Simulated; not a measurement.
# YbP2Ni2, PBE: a self-consistent calculation at fixed positions

Program: an electronic-structure code (development build), plane waves with its own PAW datasets. The cell matches entry 1538727 of the Crystallography Open Database, at 0.975 times its volume per atom.

## Input

Lengths are in Å, energies in eV and positions fractional. Keys for the starting density, mixing and convergence are left out.

```yaml
crystal:
  lattice:
    - [0.0, 3.800595, 0.0]
    - [3.800595, 0.0, 0.0]
    - [1.900298, 1.900298, -4.622721]
  atoms:
    - { symbol: Yb, position: [0.0, 0.0, 0.0] }
    - { symbol: P, position: [0.375, 0.375, 0.25] }
    - { symbol: P, position: [0.625, 0.625, 0.75] }
    - { symbol: Ni, position: [0.75, 0.25, 0.5] }
    - { symbol: Ni, position: [0.25, 0.75, 0.5] }
kpoints:
  mp_grid: { grid: [5, 5, 4], shift: [0.5, 0.5, 0.0] }
magnetization:
  spin_polarized: false
scf:
  occupations: { method: fermi_dirac }
  lower_state_search: "off"
hamiltonian:
  pseudopotentials: { kind: paw }
  xc: pbe
basis:
  ecutwfc: 420
```

## Result

- Free energy: -26990.5328 eV per cell, -5398.1066 eV per atom (its zero depends on the PAW datasets)
- Energy extrapolated to zero smearing: -26990.4759 eV per cell
- Valence electrons: 70
- k-points at the start of the run: 33
- Spin: not polarised

Electrons near each atom are the smooth valence density's integral over a sphere (radii in Å: Yb 1.40, P 1.39, Ni 1.38). The spheres may overlap, only waves up to 11 Å⁻¹ are summed, and the values aren't ionic charges.

| Atom | Electrons |
|---|---|
| Yb 1 | 22.25 |
| P 2 | 5.25 |
| P 3 | 5.25 |
| Ni 4 | 18.38 |
| Ni 5 | 18.38 |

Long-wave Fourier components of the smooth valence density, as its integral over the cell times exp(-iG·r), in electrons:

| h k l | d, Å | Re | Im |
|---|---|---|---|
| 0 0 1 | 4.623 | -11.7 | 0.00 |
| 0 1 1 | 3.515 | 14.6 | 0.00 |
| 1 0 1 | 3.515 | 14.6 | 0.00 |
| 0 1 0 | 3.515 | 14.6 | 0.00 |
| 1 0 0 | 3.515 | 14.6 | 0.00 |
| 1 1 1 | 2.687 | -7.81 | 0.00 |
| 1 -1 0 | 2.687 | -7.81 | 0.00 |
| 0 1 2 | 2.394 | 15.3 | 0.00 |
| 0 1 -1 | 2.394 | 15.3 | 0.00 |
| 1 0 2 | 2.394 | 15.3 | 0.00 |
| 1 0 -1 | 2.394 | 15.3 | 0.00 |
| 1 1 0 | 2.323 | 37.2 | 0.00 |
| 1 -1 1 | 2.323 | 37.2 | 0.00 |
| 1 -1 -1 | 2.323 | 37.2 | 0.00 |

This state isn't known to be the ground state.
